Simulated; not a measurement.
# Au2La2Sb4, PBE: a self-consistent calculation at fixed positions

Program: an electronic-structure code (development build), plane waves with its own PAW datasets. The cell is a known structure type with other elements put in, then strained and with its atoms displaced. It was generated, and needn't be a real material.

## Input

Lengths are in Å, energies in eV and positions fractional. Keys for the starting density, mixing and convergence are left out.

```yaml
crystal:
  lattice:
    - [4.250781, 0.003321, 0.060025]
    - [0.003321, 4.23398, -0.000863]
    - [0.148541, -0.002136, 10.740157]
  atoms:
    - { symbol: Au, position: [0.75702, 0.251378, 0.020942] }
    - { symbol: Au, position: [0.246522, 0.775782, 0.995929] }
    - { symbol: La, position: [0.241186, 0.269738, 0.741365] }
    - { symbol: La, position: [0.770758, 0.733518, 0.249485] }
    - { symbol: Sb, position: [0.236718, 0.277924, 0.309219] }
    - { symbol: Sb, position: [0.758072, 0.759883, 0.683021] }
    - { symbol: Sb, position: [0.744598, 0.259078, 0.486021] }
    - { symbol: Sb, position: [0.289516, 0.740933, 0.496571] }
kpoints:
  mp_grid: { grid: [4, 4, 2], shift: [0.0, 0.5, 0.0] }
magnetization:
  spin_polarized: false
scf:
  occupations: { method: cold, width: 0.0149 }
  lower_state_search: "off"
hamiltonian:
  pseudopotentials: { kind: paw }
  xc: pbe
basis:
  ecutwfc: 420
```

## Result

- Free energy: -64736.3006 eV per cell, -8092.0376 eV per atom (its zero depends on the PAW datasets)
- Energy extrapolated to zero smearing: -64736.3006 eV per cell
- Valence electrons: 120
- k-points at the start of the run: 16
- Spin: not polarised

Electrons near each atom are the smooth valence density's integral over a sphere (radii in Å: Au 1.40, La 1.40, Sb 1.40). The spheres may overlap, only waves up to 11 Å⁻¹ are summed, and the values aren't ionic charges.

| Atom | Electrons |
|---|---|
| Au 1 | 17.71 |
| Au 2 | 17.69 |
| La 3 | 8.32 |
| La 4 | 8.39 |
| Sb 5 | 13.45 |
| Sb 6 | 13.40 |
| Sb 7 | 13.37 |
| Sb 8 | 13.37 |

Long-wave Fourier components of the smooth valence density, as its integral over the cell times exp(-iG·r), in electrons:

| h k l | d, Å | Re | Im |
|---|---|---|---|
| 0 0 1 | 10.737 | -3.60 | -3.77 |
| 0 0 2 | 5.369 | 23.6 | -2.46 |
| 1 0 0 | 4.250 | 0.54 | 0.36 |
| 0 1 0 | 4.234 | -1.75 | 0.04 |
| 1 0 1 | 3.990 | -1.81 | -1.36 |
| 0 1 -1 | 3.939 | 14.9 | -2.71 |
| 0 1 1 | 3.938 | -7.20 | 2.09 |
| 1 0 -1 | 3.914 | 8.64 | 0.20 |
| 0 0 3 | 3.579 | 25.8 | -6.00 |
| 1 0 2 | 3.378 | 12.2 | 0.18 |
| 0 1 -2 | 3.325 | -7.43 | 2.39 |
| 0 1 2 | 3.324 | 13.0 | -0.59 |
| 1 0 -2 | 3.288 | -19.3 | 0.50 |
| 1 1 0 | 3.002 | 15.2 | -1.96 |

This state isn't known to be the ground state.
